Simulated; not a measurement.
# BaO5H5, a composed functional: a self-consistent calculation at fixed positions

Program: an electronic-structure code (development build), plane waves with its own PAW datasets. The system is an isolated atom, molecule or cluster in a periodic box.

## Input

Lengths are in Å, energies in eV and positions fractional. Keys for the starting density, mixing and convergence are left out.

```yaml
crystal:
  lattice:
    - [13.434821, 0.0, 0.0]
    - [0.0, 13.968714, 0.0]
    - [0.0, 0.0, 14.775827]
  atoms:
    - { symbol: Ba, position: [0.55801352, 0.499458299, 0.500746897] }
    - { symbol: O, position: [0.672623424, 0.67406452, 0.508757504] }
    - { symbol: H, position: [0.685699731, 0.697712492, 0.445475371] }
    - { symbol: O, position: [0.659360591, 0.327239473, 0.498252651] }
    - { symbol: H, position: [0.67016555, 0.302287508, 0.443056536] }
    - { symbol: O, position: [0.348891101, 0.505237062, 0.49703519] }
    - { symbol: H, position: [0.314300269, 0.507677456, 0.434710935] }
    - { symbol: O, position: [0.559170595, 0.504277713, 0.312112549] }
    - { symbol: H, position: [0.615307701, 0.46757182, 0.285775391] }
    - { symbol: O, position: [0.559160959, 0.496562987, 0.698693645] }
    - { symbol: H, position: [0.609541076, 0.455786034, 0.714224609] }
kpoints:
  mp_grid: { grid: [1, 1, 1], shift: [0.0, 0.0, 0.0] }
magnetization:
  spin_polarized: false
scf:
  occupations: { method: fermi_dirac, width: 0.0178 }
  lower_state_search: "off"
hamiltonian:
  pseudopotentials: { kind: paw }
  xc: { exchange: r2scan, correlation: pbesol }
total_charge: 1
basis:
  ecutwfc: 500
```

## Result

- Free energy: -8886.7830 eV per cell, -807.8894 eV per atom (its zero depends on the PAW datasets)
- Energy extrapolated to zero smearing: -8886.7297 eV per cell
- Valence electrons: 44
- k-points at the start of the run: 1
- Spin: not polarised

Electrons near each atom are the smooth valence density's integral over a sphere (radii in Å: Ba 1.40, O 0.95, H 0.66). The spheres may overlap, only waves up to 11 Å⁻¹ are summed, and the values aren't ionic charges.

| Atom | Electrons |
|---|---|
| Ba 1 | 7.26 |
| O 2 | 5.54 |
| H 3 | 0.95 |
| O 4 | 5.69 |
| H 5 | 1.25 |
| O 6 | 5.53 |
| H 7 | 0.89 |
| O 8 | 5.58 |
| H 9 | 0.99 |
| O 10 | 5.62 |
| H 11 | 1.20 |

Long-wave Fourier components of the smooth valence density, as its integral over the cell times exp(-iG·r), in electrons:

| h k l | d, Å | Re | Im |
|---|---|---|---|
| 0 0 1 | 14.776 | -33.8 | -0.43 |
| 0 1 0 | 13.969 | -35.3 | -0.10 |
| 1 0 0 | 13.435 | -31.3 | 14.7 |
| 0 1 1 | 10.151 | 25.5 | 0.19 |
| 0 1 -1 | 10.151 | 25.6 | -0.41 |
| 1 0 1 | 9.940 | 22.1 | -10.7 |
| 1 0 -1 | 9.940 | 22.5 | -11.0 |
| 1 1 0 | 9.683 | 26.9 | -7.31 |
| 1 -1 0 | 9.683 | 26.6 | -8.44 |
| 1 1 1 | 8.099 | -17.9 | 3.58 |
| 1 1 -1 | 8.099 | -18.3 | 4.12 |
| 1 -1 1 | 8.099 | -17.7 | 4.76 |
| 1 -1 -1 | 8.099 | -18.5 | 4.52 |
| 0 0 2 | 7.388 | 16.7 | 1.57 |

This state isn't known to be the ground state.
